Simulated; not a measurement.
# Ir3Zr, r2SCAN: a self-consistent calculation at fixed positions

Program: an electronic-structure code (development build), plane waves with its own PAW datasets. The cell is strained, with displaced atoms. It was generated, and needn't be a real material.

## Input

Lengths are in Å, energies in eV and positions fractional. Keys for the starting density, mixing and convergence are left out.

```yaml
crystal:
  lattice:
    - [4.038275, 0.067175, -0.088732]
    - [0.067175, 4.053403, -0.02904]
    - [-0.088732, -0.02904, 4.052628]
  atoms:
    - { symbol: Ir, position: [0.01569, 0.524999, 0.506119] }
    - { symbol: Ir, position: [0.506317, 0.066056, 0.460242] }
    - { symbol: Ir, position: [0.524134, 0.466604, 0.985413] }
    - { symbol: Zr, position: [0.027669, 0.989947, 0.99193] }
kpoints:
  mp_grid: { grid: [5, 5, 5], shift: [0.0, 0.0, 0.0] }
magnetization:
  spin_polarized: false
scf:
  occupations: { method: fermi_dirac, width: 0.0989 }
  lower_state_search: "off"
hamiltonian:
  pseudopotentials: { kind: paw }
  xc: r2scan
basis:
  ecutwfc: 500
```

## Result

- Free energy: -40043.5535 eV per cell, -10010.8884 eV per atom (its zero depends on the PAW datasets)
- Energy extrapolated to zero smearing: -40043.5093 eV per cell
- Valence electrons: 63
- k-points at the start of the run: 63
- Spin: not polarised

Electrons near each atom are the smooth valence density's integral over a sphere (radii in Å: Ir 1.40, Zr 1.40). The spheres may overlap, only waves up to 11 Å⁻¹ are summed, and the values aren't ionic charges.

| Atom | Electrons |
|---|---|
| Ir 1 | 16.03 |
| Ir 2 | 16.10 |
| Ir 3 | 16.09 |
| Zr 4 | 10.18 |

Long-wave Fourier components of the smooth valence density, as the integral over the cell of the density times exp(-iG·r), in electrons:

| h k l | d, Å | Re | Im |
|---|---|---|---|
| 0 1 0 | 4.051 | -5.32 | -5.20 |
| 0 0 1 | 4.049 | -4.35 | -1.08 |
| 1 0 0 | 4.034 | -4.67 | -0.21 |
| 1 0 -1 | 2.922 | -4.26 | -1.13 |
| 1 1 0 | 2.906 | -2.75 | 6.63 |
| 0 1 -1 | 2.883 | -1.92 | 3.72 |
| 0 1 1 | 2.845 | -3.59 | -2.52 |
| 1 -1 0 | 2.813 | -3.98 | -8.57 |
| 1 0 1 | 2.798 | -4.03 | 3.11 |
| 1 1 -1 | 2.408 | 25.2 | -7.55 |
| 1 -1 -1 | 2.333 | 25.0 | -2.74 |
| 1 1 1 | 2.317 | 25.1 | -2.72 |
| 1 -1 1 | 2.288 | 23.6 | 1.66 |
| 0 2 0 | 2.026 | 17.8 | -3.35 |

This state isn't known to be the ground state.
